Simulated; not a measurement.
# Sn2Y2Pt2, a composed functional: a self-consistent calculation at fixed positions

Program: an electronic-structure code (development build), plane waves with its own PAW datasets. The cell is a known structure type with other elements put in, then strained and with its atoms displaced. It was generated, and needn't be a real material.

## Input

Lengths are in Å, energies in eV and positions fractional. Keys for the starting density, mixing and convergence are left out.

```yaml
crystal:
  lattice:
    - [2.311648, 3.992766, -0.003192]
    - [-2.205005, 3.931196, -0.008775]
    - [0.00888, -0.010988, 6.960832]
  atoms:
    - { symbol: Sn, position: [0.676658, 0.682966, 0.478175] }
    - { symbol: Sn, position: [0.323335, 0.34395, 0.969509] }
    - { symbol: "Y", position: [0.011928, 0.993033, 0.25434] }
    - { symbol: "Y", position: [0.995229, 0.00671, 0.755686] }
    - { symbol: Pt, position: [0.663522, 0.667701, 0.072033] }
    - { symbol: Pt, position: [0.322604, 0.339499, 0.564049] }
kpoints:
  mp_grid: { grid: [5, 5, 3], shift: [0.0, 0.0, 0.5] }
magnetization:
  spin_polarized: false
scf:
  occupations: { method: fermi_dirac, width: 0.0577 }
  lower_state_search: "off"
hamiltonian:
  pseudopotentials: { kind: paw }
  xc: { exchange: pbe, correlation: pbe }
basis:
  ecutwfc: 420
```

## Result

- Free energy: -44797.4187 eV per cell, -7466.2365 eV per atom (its zero depends on the PAW datasets)
- Energy extrapolated to zero smearing: -44797.3900 eV per cell
- Valence electrons: 86
- k-points at the start of the run: 38
- Spin: not polarised

Electrons near each atom are the smooth valence density's integral over a sphere (radii in Å: Sn 1.40, Y 1.40, Pt 1.40). The spheres may overlap, only waves up to 11 Å⁻¹ are summed, and the values aren't ionic charges.

| Atom | Electrons |
|---|---|
| Sn 1 | 12.55 |
| Sn 2 | 12.53 |
| Y 3 | 9.00 |
| Y 4 | 9.00 |
| Pt 5 | 17.12 |
| Pt 6 | 17.14 |

Long-wave Fourier components of the smooth valence density, as its integral over the cell times exp(-iG·r), in electrons:

| h k l | d, Å | Re | Im |
|---|---|---|---|
| 0 0 1 | 6.961 | -0.37 | -0.08 |
| 1 0 0 | 3.969 | -7.97 | -0.88 |
| 1 1 0 | 3.961 | -11.1 | 0.37 |
| 0 1 0 | 3.878 | -9.61 | 1.14 |
| 0 0 2 | 3.480 | 21.2 | -11.9 |
| 1 0 1 | 3.449 | 10.3 | 3.87 |
| 1 1 -1 | 3.447 | 13.2 | -4.45 |
| 1 0 -1 | 3.447 | -11.6 | 2.95 |
| 1 1 1 | 3.438 | -9.44 | -4.38 |
| 0 1 -1 | 3.393 | -12.3 | 3.69 |
| 0 1 1 | 3.382 | 11.0 | 2.96 |
| 1 1 -2 | 2.619 | -21.2 | -4.01 |
| 1 0 2 | 2.618 | -19.8 | 4.80 |
| 1 0 -2 | 2.616 | -21.6 | -5.72 |

This state isn't known to be the ground state.
